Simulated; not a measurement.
# Gd2Fe2F2As2, PBE: a self-consistent calculation at fixed positions

Program: an electronic-structure code (development build), plane waves with its own PAW datasets. The cell is a known structure type with other elements put in, then strained and with its atoms displaced. It was generated, and needn't be a real material.

## Input

Lengths are in Å, energies in eV and positions fractional. Keys for the starting density, mixing and convergence are left out.

```yaml
crystal:
  lattice:
    - [4.06991, -0.000452, -0.000513]
    - [-0.000452, 4.071808, 0.00134]
    - [-0.001106, 0.002891, 8.776245]
  atoms:
    - { symbol: Gd, position: [0.292637, 0.224829, 0.140117] }
    - { symbol: Gd, position: [0.723011, 0.709515, 0.848357] }
    - { symbol: Fe, position: [0.788173, 0.255023, 0.495408] }
    - { symbol: Fe, position: [0.223427, 0.809476, 0.495937] }
    - { symbol: F, position: [0.741055, 0.242834, 0.962715] }
    - { symbol: F, position: [0.261602, 0.735844, 0.019866] }
    - { symbol: As, position: [0.243757, 0.174991, 0.67007] }
    - { symbol: As, position: [0.721416, 0.780816, 0.336322] }
kpoints:
  mp_grid: { grid: [5, 5, 2], shift: [0.0, 0.0, 0.5] }
magnetization:
  spin_polarized: false
scf:
  occupations: { method: fermi_dirac }
  lower_state_search: "off"
hamiltonian:
  pseudopotentials: { kind: paw }
  xc: pbe
basis:
  ecutwfc: 420
```

## Result

- Free energy: -38946.9653 eV per cell, -4868.3707 eV per atom (its zero depends on the PAW datasets)
- Energy extrapolated to zero smearing: -38946.0271 eV per cell
- Valence electrons: 112
- k-points at the start of the run: 25
- Spin: not polarised

Electrons near each atom are the smooth valence density's integral over a sphere (radii in Å: Gd 1.40, Fe 1.40, F 0.96, As 1.40). The spheres may overlap, only waves up to 11 Å⁻¹ are summed, and the values aren't ionic charges.

| Atom | Electrons |
|---|---|
| Gd 1 | 15.86 |
| Gd 2 | 15.90 |
| Fe 3 | 15.58 |
| Fe 4 | 15.81 |
| F 5 | 6.76 |
| F 6 | 6.75 |
| As 7 | 14.31 |
| As 8 | 14.21 |

Long-wave Fourier components of the smooth valence density, as its integral over the cell times exp(-iG·r), in electrons:

| h k l | d, Å | Re | Im |
|---|---|---|---|
| 0 0 1 | 8.776 | -11.4 | 0.92 |
| 0 0 2 | 4.388 | 19.1 | 2.73 |
| 0 1 0 | 4.072 | 10.7 | -0.10 |
| 1 0 0 | 4.070 | -2.79 | -0.11 |
| 0 1 1 | 3.695 | -7.28 | -2.10 |
| 0 1 -1 | 3.693 | -10.1 | 0.64 |
| 1 0 -1 | 3.693 | -6.79 | -3.53 |
| 1 0 1 | 3.692 | -9.96 | 2.05 |
| 0 1 2 | 2.986 | -31.3 | -7.43 |
| 1 0 -2 | 2.984 | 46.5 | -0.70 |
| 0 1 -2 | 2.984 | 32.8 | 4.28 |
| 1 0 2 | 2.984 | -35.1 | -1.97 |
| 0 0 3 | 2.925 | -12.6 | -3.58 |
| 1 -1 0 | 2.879 | 6.41 | -8.28 |

This state isn't known to be the ground state.
